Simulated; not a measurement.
# O2Cl2Ti2Br, r2SCAN: a self-consistent calculation at fixed positions

Program: an electronic-structure code (development build), plane waves with its own PAW datasets. The cell is a crystal's, with a point defect. It was generated, and needn't be a real material.

## Input

Lengths are in Å, energies in eV and positions fractional. Keys for the starting density, mixing and convergence are left out.

```yaml
crystal:
  lattice:
    - [4.089824, -0.071524, 0.023734]
    - [-0.063495, 3.732733, -0.005953]
    - [0.050433, -0.014248, 8.880599]
  atoms:
    - { symbol: O, position: [0.763129, 0.735848, 0.950973] }
    - { symbol: O, position: [0.25134, 0.237159, 0.05427] }
    - { symbol: Cl, position: [0.247979, 0.238906, 0.666621] }
    - { symbol: Cl, position: [0.751503, 0.737119, 0.338345] }
    - { symbol: Ti, position: [0.248023, 0.760288, 0.878696] }
    - { symbol: Ti, position: [0.757864, 0.230846, 0.124294] }
    - { symbol: Br, position: [0.324787, 0.319879, 0.394846] }
kpoints:
  mp_grid: { grid: [5, 5, 2], shift: [0.0, 0.0, 0.0] }
magnetization:
  spin_polarized: false
scf:
  occupations: { method: fermi_dirac, width: 0.0636 }
  lower_state_search: "off"
hamiltonian:
  pseudopotentials: { kind: paw }
  xc: r2scan
basis:
  ecutwfc: 500
```

## Result

- Free energy: -11109.8390 eV per cell, -1587.1199 eV per atom (its zero depends on the PAW datasets)
- Energy extrapolated to zero smearing: -11109.7802 eV per cell
- Valence electrons: 57
- k-points at the start of the run: 26
- Spin: not polarised

Electrons near each atom are the smooth valence density's integral over a sphere (radii in Å: O 0.95, Cl 1.28, Ti 1.40, Br 1.40). The spheres may overlap, only waves up to 11 Å⁻¹ are summed, and the values aren't ionic charges.

| Atom | Electrons |
|---|---|
| O 1 | 5.62 |
| O 2 | 5.62 |
| Cl 3 | 6.23 |
| Cl 4 | 6.27 |
| Ti 5 | 10.50 |
| Ti 6 | 10.51 |
| Br 7 | 6.21 |

Long-wave Fourier components of the smooth valence density, as its integral over the cell times exp(-iG·r), in electrons:

| h k l | d, Å | Re | Im |
|---|---|---|---|
| 0 0 1 | 8.880 | 15.2 | -4.13 |
| 0 0 2 | 4.440 | 5.26 | 4.38 |
| 1 0 0 | 4.088 | -0.89 | -3.95 |
| 0 1 0 | 3.731 | -0.17 | -3.62 |
| 1 0 1 | 3.729 | 15.8 | 3.56 |
| 1 0 -1 | 3.697 | -11.6 | 1.47 |
| 0 1 -1 | 3.443 | 11.0 | 1.73 |
| 0 1 1 | 3.436 | -6.64 | 3.43 |
| 1 0 2 | 3.025 | 5.18 | -1.77 |
| 1 0 -2 | 2.990 | -5.36 | 0.76 |
| 0 0 3 | 2.960 | 3.46 | -2.78 |
| 0 1 -2 | 2.861 | 22.0 | 2.44 |
| 0 1 2 | 2.852 | -22.6 | -2.16 |
| 1 -1 0 | 2.804 | 3.74 | -1.09 |

This state isn't known to be the ground state.
